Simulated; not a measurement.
# Hf4Pd4Eu4, a composed functional: a self-consistent calculation at fixed positions

Program: an electronic-structure code (development build), plane waves with its own PAW datasets. The cell is a known structure type with other elements put in, then strained and with its atoms displaced. It was generated, and needn't be a real material.

## Input

Lengths are in Å, energies in eV and positions fractional. Keys for the starting density, mixing and convergence are left out.

```yaml
crystal:
  lattice:
    - [7.299533, 0.126695, 0.120313]
    - [0.073993, 4.568001, 0.125462]
    - [0.138255, 0.246858, 8.961821]
  atoms:
    - { symbol: Hf, position: [0.094563, 0.271611, 0.061591] }
    - { symbol: Hf, position: [0.361927, 0.845515, 0.5363] }
    - { symbol: Hf, position: [0.620375, 0.31322, 0.456747] }
    - { symbol: Hf, position: [0.880812, 0.77924, 0.920499] }
    - { symbol: Pd, position: [0.252396, 0.316659, 0.396519] }
    - { symbol: Pd, position: [0.275005, 0.835951, 0.855204] }
    - { symbol: Pd, position: [0.773306, 0.301556, 0.103729] }
    - { symbol: Pd, position: [0.756071, 0.746311, 0.651566] }
    - { symbol: Eu, position: [0.025836, 0.315509, 0.658679] }
    - { symbol: Eu, position: [0.487624, 0.722583, 0.161032] }
    - { symbol: Eu, position: [0.555736, 0.289621, 0.832326] }
    - { symbol: Eu, position: [0.94694, 0.776045, 0.323631] }
kpoints:
  mp_grid: { grid: [3, 4, 2], shift: [0.0, 0.5, 0.0] }
magnetization:
  spin_polarized: false
scf:
  occupations: { method: fermi_dirac }
hamiltonian:
  pseudopotentials: { kind: paw }
  xc: { exchange: r2scan, correlation: pbesol }
basis:
  ecutwfc: 500
```

## Result

- Free energy: -126093.7681 eV per cell, -10507.8140 eV per atom (its zero depends on the PAW datasets)
- Energy extrapolated to zero smearing: -126093.4105 eV per cell
- Valence electrons: 244
- k-points at the start of the run: 12
- Spin: not polarised

Electrons near each atom are the smooth valence density's integral over a sphere (radii in Å: Hf 1.40, Pd 1.40, Eu 1.40). The spheres may overlap, only waves up to 11 Å⁻¹ are summed, and the values aren't ionic charges.

| Atom | Electrons |
|---|---|
| Hf 1 | 23.98 |
| Hf 2 | 23.92 |
| Hf 3 | 23.87 |
| Hf 4 | 23.96 |
| Pd 5 | 17.46 |
| Pd 6 | 17.29 |
| Pd 7 | 17.58 |
| Pd 8 | 17.45 |
| Eu 9 | 14.76 |
| Eu 10 | 14.69 |
| Eu 11 | 14.72 |
| Eu 12 | 14.67 |

Long-wave Fourier components of the smooth valence density, as its integral over the cell times exp(-iG·r), in electrons:

| h k l | d, Å | Re | Im |
|---|---|---|---|
| 0 0 1 | 8.948 | -2.17 | 7.66 |
| 1 0 0 | 7.294 | 4.65 | 7.62 |
| 1 0 1 | 5.740 | 31.7 | 10.4 |
| 1 0 -1 | 5.571 | 39.1 | 11.5 |
| 0 1 0 | 4.561 | -7.02 | -1.12 |
| 0 0 2 | 4.474 | 38.4 | 3.14 |
| 0 1 1 | 4.156 | -21.3 | 13.5 |
| 0 1 -1 | 3.977 | 25.0 | -11.8 |
| 1 1 0 | 3.925 | -2.88 | -18.5 |
| 1 0 2 | 3.867 | 6.59 | -13.5 |
| 1 -1 0 | 3.812 | 0.60 | -12.6 |
| 1 0 -2 | 3.763 | -14.6 | -0.43 |
| 1 1 1 | 3.680 | -1.35 | -10.7 |
| 2 0 0 | 3.647 | -6.42 | 8.37 |

This state isn't known to be the ground state.
